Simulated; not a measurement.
# Cs2I2Ag2Br2, PBE0: a self-consistent calculation at fixed positions

Program: an electronic-structure code (development build), plane waves with its own PAW datasets. The cell is a known structure type with other elements put in, at an estimated volume. It was generated, and needn't be a real material.

## Input

Lengths are in Å, energies in eV and positions fractional. Keys for the starting density, mixing and convergence are left out.

```yaml
crystal:
  lattice:
    - [4.927932, 0.0, 0.0]
    - [2.463966, -7.987539, 0.0]
    - [0.0, 0.0, -7.791354]
  atoms:
    - { symbol: Cs, position: [0.39647, 0.20706, 0.25] }
    - { symbol: Cs, position: [0.60353, 0.79294, 0.75] }
    - { symbol: I, position: [0.29755, 0.4049, 0.75] }
    - { symbol: I, position: [0.70245, 0.5951, 0.25] }
    - { symbol: Ag, position: [0.88317, 0.23366, 0.75] }
    - { symbol: Ag, position: [0.11683, 0.76634, 0.25] }
    - { symbol: Br, position: [0.0, 0.0, 0.5] }
    - { symbol: Br, position: [0.0, 0.0, 0.0] }
kpoints:
  mp_grid: { grid: [3, 1, 2], shift: [0, 0, 0] }
magnetization:
  spin_polarized: false
scf:
  occupations: { method: fermi_dirac }
hamiltonian:
  pseudopotentials: { kind: paw }
  xc: pbe0
basis:
  ecutwfc: 420
```

## Result

The hybrid ran on the mesh above. Its free energy and density were then corrected to a 4×3×3 mesh, by adding the change that a PBE run showed between the two meshes.

- Free energy: -47148.1156 eV per cell, -5893.5144 eV per atom (its zero depends on the PAW datasets)
- Valence electrons: 104
- k-points at the start of the run: 4
- Spin: not polarised

Electrons near each atom are the smooth valence density's integral over a sphere (radii in Å: Cs 1.40, I 1.40, Ag 1.40, Br 1.40). The spheres may overlap, only waves up to 11 Å⁻¹ are summed, and the values aren't ionic charges.

| Atom | Electrons |
|---|---|
| Cs 1 | 6.69 |
| Cs 2 | 6.69 |
| I 3 | 15.13 |
| I 4 | 15.13 |
| Ag 5 | 17.98 |
| Ag 6 | 17.98 |
| Br 7 | 6.16 |
| Br 8 | 6.16 |

Long-wave Fourier components of the smooth valence density, as its integral over the cell times exp(-iG·r), in electrons:

| h k l | d, Å | Re | Im |
|---|---|---|---|
| 0 1 0 | 7.987 | -5.80 | 0.00 |
| 0 1 1 | 5.577 | 37.3 | 0.00 |
| 0 1 -1 | 5.577 | -37.3 | 0.00 |
| 1 0 0 | 4.709 | 16.8 | 0.00 |
| 1 1 0 | 4.709 | 16.8 | 0.00 |
| 1 0 1 | 4.030 | -1.77 | 0.00 |
| 1 0 -1 | 4.030 | 1.77 | 0.00 |
| 1 1 1 | 4.030 | 1.77 | 0.00 |
| 1 1 -1 | 4.030 | -1.77 | 0.00 |
| 0 2 0 | 3.994 | -19.3 | 0.00 |
| 0 0 2 | 3.896 | -54.5 | 0.00 |
| 1 2 0 | 3.617 | 12.3 | 0.00 |
| 1 -1 0 | 3.617 | 12.3 | 0.00 |
| 0 2 1 | 3.554 | -20.0 | 0.00 |

This state isn't known to be the ground state.
